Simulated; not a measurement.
# NbH2, a composed functional: a self-consistent calculation at fixed positions

Program: an electronic-structure code (development build), plane waves with its own PAW datasets. The cell is strained, with displaced atoms. It was generated, and needn't be a real material.

## Input

Lengths are in Å, energies in eV and positions fractional. Keys for the starting density, mixing and convergence are left out.

```yaml
crystal:
  lattice:
    - [0.013602, 2.300805, 2.328846]
    - [2.321299, 0.012902, 2.329547]
    - [2.319053, 2.29926, 0.015148]
  atoms:
    - { symbol: Nb, position: [0.980577, 0.018829, 5.9e-05], spin: 1.0 }
    - { symbol: H, position: [0.23863, 0.236177, 0.253021] }
    - { symbol: H, position: [0.761364, 0.74444, 0.769902] }
kpoints:
  mp_grid: { grid: [7, 7, 7], shift: [0, 0, 0] }
magnetization:
  spin_polarized: true
scf:
  occupations: { method: fermi_dirac, width: 0.0199 }
hamiltonian:
  pseudopotentials: { kind: paw }
  xc:
    exchange: pbe
    correlation: pbe
    exx: { coeff: 0.122, omega: 0.291 }
basis:
  ecutwfc: 420
```

## Result

- Free energy: -4585.7344 eV per cell, -1528.5781 eV per atom (its zero depends on the PAW datasets)
- Energy extrapolated to zero smearing: -4585.7334 eV per cell
- Valence electrons: 15
- k-points at the start of the run: 172
- Spin: collinear
- Total spin moment of the cell: about 0.0 μB

Electrons near each atom are the smooth valence density's integral over a sphere (radii in Å: Nb 1.40, H 0.66). The spheres may overlap, only waves up to 11 Å⁻¹ are summed, and the values aren't ionic charges. The spin moments are the program's own, from other spheres that don't overlap.

| Atom | Electrons | Spin moment, μB |
|---|---|---|
| Nb 1 | 11.41 | -0.01 |
| H 2 | 0.74 | 0.00 |
| H 3 | 0.74 | 0.00 |

Long-wave Fourier components of the smooth valence density, as its integral over the cell times exp(-iG·r), in electrons:

| h k l | d, Å | Re | Im |
|---|---|---|---|
| 1 1 1 | 2.683 | 5.67 | 0.02 |
| 0 1 0 | 2.663 | 5.80 | -0.69 |
| 1 0 0 | 2.662 | 5.85 | 0.71 |
| 0 0 1 | 2.659 | 5.86 | 0.00 |
| 1 1 0 | 2.321 | 3.75 | -0.05 |
| 0 1 1 | 2.313 | 3.68 | -0.56 |
| 1 0 1 | 2.293 | 3.64 | 0.66 |
| 1 2 1 | 1.644 | 3.00 | -0.23 |
| 2 1 1 | 1.637 | 2.97 | 0.28 |
| 1 0 -1 | 1.633 | 2.96 | 0.33 |
| 1 1 2 | 1.633 | 2.97 | -0.05 |
| 0 1 -1 | 1.627 | 2.93 | -0.18 |
| 1 -1 0 | 1.625 | 2.88 | 0.50 |
| 2 2 1 | 1.404 | 1.51 | 0.02 |

This state isn't known to be the ground state.
